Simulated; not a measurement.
# RhMo3, PBE: a self-consistent calculation at fixed positions

Program: an electronic-structure code (development build), plane waves with its own PAW datasets. The cell is a known structure type with other elements put in, at an estimated volume. It was generated, and needn't be a real material.

## Input

Lengths are in Å, energies in eV and positions fractional. Keys for the starting density, mixing and convergence are left out.

```yaml
crystal:
  lattice:
    - [3.6438278, 0.0, 0.0]
    - [0.0, 3.6438278, 0.0]
    - [0.0, 0.0, 3.6438278]
  atoms:
    - { symbol: Rh, position: [0.0, 0.0, 0.0], spin: 1, spin_axis: [0.33293, -0.83389, -0.4402] }
    - { symbol: Mo, position: [0.0, 0.5, 0.5], spin: 2, spin_axis: [-0.45272, -0.67956, -0.57727] }
    - { symbol: Mo, position: [0.5, 0.0, 0.5], spin: 2, spin_axis: [0.84063, 0.53644, 0.07464] }
    - { symbol: Mo, position: [0.5, 0.5, 0.0], spin: 2, spin_axis: [-0.63651, -0.39651, 0.66154] }
kpoints:
  mp_grid: { grid: [5, 5, 5], shift: [0.0, 0.0, 0.0] }
magnetization:
  noncollinear: true
  spin_orbit: false
scf:
  occupations: { method: fermi_dirac, width: 0.1267 }
hamiltonian:
  pseudopotentials: { kind: paw }
  xc: pbe
basis:
  ecutwfc: 420
```

## Result

- Free energy: -21267.4247 eV per cell, -5316.8562 eV per atom (its zero depends on the PAW datasets)
- Energy extrapolated to zero smearing: -21267.3132 eV per cell
- Valence electrons: 59
- k-points at the start of the run: 27
- Spin: spinor wavefunctions, with every site's spin moment under 0.01 μB

Electrons near each atom are the smooth valence density's integral over a sphere (radii in Å: Rh 1.40, Mo 1.40). The spheres may overlap, only waves up to 11 Å⁻¹ are summed, and the values aren't ionic charges.

| Atom | Electrons |
|---|---|
| Rh 1 | 17.31 |
| Mo 2 | 13.69 |
| Mo 3 | 13.69 |
| Mo 4 | 13.69 |

Long-wave Fourier components of the smooth valence density, as its integral over the cell times exp(-iG·r), in electrons:

| h k l | d, Å | Re | Im |
|---|---|---|---|
| 0 0 1 | 3.644 | 3.03 | 0.00 |
| 0 1 0 | 3.644 | 3.03 | 0.00 |
| 1 0 0 | 3.644 | 3.03 | 0.00 |
| 0 1 1 | 2.577 | 2.78 | 0.00 |
| 0 1 -1 | 2.577 | 2.78 | 0.00 |
| 1 0 1 | 2.577 | 2.78 | 0.00 |
| 1 0 -1 | 2.577 | 2.78 | 0.00 |
| 1 1 0 | 2.577 | 2.78 | 0.00 |
| 1 -1 0 | 2.577 | 2.78 | 0.00 |
| 1 1 1 | 2.104 | 21.5 | 0.00 |
| 1 1 -1 | 2.104 | 21.5 | 0.00 |
| 1 -1 1 | 2.104 | 21.5 | 0.00 |
| 1 -1 -1 | 2.104 | 21.5 | 0.00 |
| 0 0 2 | 1.822 | 16.4 | 0.00 |

This state isn't known to be the ground state.
